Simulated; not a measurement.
# Cl4Se4Ag2Sb2, PBE: a self-consistent calculation at fixed positions

Program: an electronic-structure code (development build), plane waves with its own PAW datasets. The cell is a stack of two films. It was generated, and needn't be a real material.

## Input

Lengths are in Å, energies in eV and positions fractional. Keys for the starting density, mixing and convergence are left out.

```yaml
crystal:
  lattice:
    - [3.970236, 0.018813, -0.005699]
    - [-2.001408, -3.452529, 0.002509]
    - [-0.037882, 0.002614, 26.081973]
  atoms:
    - { symbol: Cl, position: [0.768349, 0.11571, 0.038704] }
    - { symbol: Cl, position: [0.81877, 0.185712, 0.24003] }
    - { symbol: Cl, position: [0.492362, 0.476555, 0.138244] }
    - { symbol: Cl, position: [0.474006, 0.428726, 0.326397] }
    - { symbol: Se, position: [0.19692, 0.310762, 0.655617] }
    - { symbol: Se, position: [0.466681, 0.864922, 0.963855] }
    - { symbol: Se, position: [0.483075, 0.880912, 0.50365] }
    - { symbol: Se, position: [0.894079, 0.678308, 0.814706] }
    - { symbol: Ag, position: [0.978873, 0.612195, 0.591743] }
    - { symbol: Ag, position: [0.15379, 0.280953, 0.891806] }
    - { symbol: Sb, position: [0.204145, 0.227505, 0.436411] }
    - { symbol: Sb, position: [0.556365, 0.908906, 0.732617] }
kpoints:
  mp_grid: { grid: [5, 5, 1], shift: [0.5, 0.0, 0.0] }
magnetization:
  spin_polarized: false
scf:
  occupations: { method: fermi_dirac }
  lower_state_search: "off"
hamiltonian:
  pseudopotentials: { kind: paw }
  xc: pbe
basis:
  ecutwfc: 420
```

## Result

- Free energy: -54341.4405 eV per cell, -4528.4534 eV per atom (its zero depends on the PAW datasets)
- Energy extrapolated to zero smearing: -54341.2206 eV per cell
- Valence electrons: 160
- k-points at the start of the run: 13
- Spin: not polarised

Electrons near each atom are the smooth valence density's integral over a sphere (radii in Å: Cl 1.28, Se 1.40, Ag 1.40, Sb 1.40). The spheres may overlap, only waves up to 11 Å⁻¹ are summed, and the values aren't ionic charges.

| Atom | Electrons |
|---|---|
| Cl 1 | 6.06 |
| Cl 2 | 5.82 |
| Cl 3 | 5.86 |
| Cl 4 | 5.94 |
| Se 5 | 14.93 |
| Se 6 | 14.77 |
| Se 7 | 14.83 |
| Se 8 | 14.76 |
| Ag 9 | 17.93 |
| Ag 10 | 17.82 |
| Sb 11 | 12.76 |
| Sb 12 | 12.76 |

Long-wave Fourier components of the smooth valence density, as its integral over the cell times exp(-iG·r), in electrons:

| h k l | d, Å | Re | Im |
|---|---|---|---|
| 0 0 1 | 26.082 | -11.0 | 42.8 |
| 0 0 2 | 13.041 | 14.5 | 6.21 |
| 0 0 3 | 8.694 | -4.16 | 16.0 |
| 0 0 4 | 6.521 | -2.29 | 11.1 |
| 0 0 5 | 5.216 | -1.42 | -7.42 |
| 0 0 6 | 4.347 | 0.20 | 16.9 |
| 0 0 7 | 3.726 | 0.71 | -7.86 |
| 1 -1 0 | 3.454 | -0.32 | 23.8 |
| 0 1 0 | 3.443 | 0.17 | -1.27 |
| 1 0 0 | 3.425 | -0.74 | -16.2 |
| 1 -1 -1 | 3.425 | 4.69 | 13.0 |
| 1 -1 1 | 3.423 | -1.15 | 4.05 |
| 0 1 -1 | 3.413 | 20.3 | 0.90 |
| 0 1 1 | 3.413 | -8.25 | -3.50 |

This state isn't known to be the ground state.
